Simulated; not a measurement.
# Ru5Nb5, PBE: a self-consistent calculation at fixed positions

Program: an electronic-structure code (development build), plane waves with its own PAW datasets. The cell is a slab in vacuum. It was generated, and needn't be a real material.

## Input

Lengths are in Å, energies in eV and positions fractional. Keys for the starting density, mixing and convergence are left out.

```yaml
crystal:
  lattice:
    - [2.979172, 0.0, 0.0]
    - [0.09752, 2.91339, 0.0]
    - [0.0, 0.0, 25.272194]
  atoms:
    - { symbol: Ru, position: [0.520878, 0.515261, 0.033221] }
    - { symbol: Ru, position: [0.482935, 0.501746, 0.161722] }
    - { symbol: Ru, position: [0.486504, 0.510525, 0.300758] }
    - { symbol: Ru, position: [0.479565, 0.4793, 0.437637] }
    - { symbol: Ru, position: [0.479451, 0.500195, 0.569535] }
    - { symbol: Nb, position: [0.943658, 0.022124, 0.098492] }
    - { symbol: Nb, position: [0.033702, 0.004881, 0.236909] }
    - { symbol: Nb, position: [0.989487, 0.940895, 0.364776] }
    - { symbol: Nb, position: [0.015101, 0.960437, 0.502848] }
    - { symbol: Nb, position: [0.987214, 0.960057, 0.63179] }
kpoints:
  mp_grid: { grid: [6, 6, 1], shift: [0.5, 0.0, 0.0] }
magnetization:
  spin_polarized: false
scf:
  occupations: { method: fermi_dirac }
  lower_state_search: "off"
hamiltonian:
  pseudopotentials: { kind: paw }
  xc: pbe
basis:
  ecutwfc: 420
```

## Result

- Free energy: -52152.6432 eV per cell, -5215.2643 eV per atom (its zero depends on the PAW datasets)
- Energy extrapolated to zero smearing: -52152.4729 eV per cell
- Valence electrons: 145
- k-points at the start of the run: 18
- Spin: not polarised

Electrons near each atom are the smooth valence density's integral over a sphere (radii in Å: Ru 1.40, Nb 1.40). The spheres may overlap, only waves up to 11 Å⁻¹ are summed, and the values aren't ionic charges.

| Atom | Electrons |
|---|---|
| Ru 1 | 15.15 |
| Ru 2 | 15.51 |
| Ru 3 | 15.72 |
| Ru 4 | 15.48 |
| Ru 5 | 15.66 |
| Nb 6 | 11.82 |
| Nb 7 | 11.66 |
| Nb 8 | 11.70 |
| Nb 9 | 11.77 |
| Nb 10 | 11.53 |

Long-wave Fourier components of the smooth valence density, as its integral over the cell times exp(-iG·r), in electrons:

| h k l | d, Å | Re | Im |
|---|---|---|---|
| 0 0 1 | 25.272 | -28.7 | -51.4 |
| 0 0 2 | 12.636 | 17.3 | -26.2 |
| 0 0 3 | 8.424 | 0.93 | 0.47 |
| 0 0 4 | 6.318 | -6.15 | -17.6 |
| 0 0 5 | 5.054 | 4.74 | -8.52 |
| 0 0 6 | 4.212 | -0.36 | 4.82 |
| 0 0 7 | 3.610 | 8.54 | -15.7 |
| 0 0 8 | 3.159 | -4.28 | -10.4 |
| 1 0 0 | 2.978 | -14.7 | -1.82 |
| 1 0 1 | 2.957 | -5.24 | 13.5 |
| 1 0 -1 | 2.957 | -2.39 | -3.47 |
| 0 1 0 | 2.913 | -15.0 | 4.96 |
| 1 0 2 | 2.898 | -6.38 | 2.14 |
| 1 0 -2 | 2.898 | -10.4 | 1.81 |

This state isn't known to be the ground state.
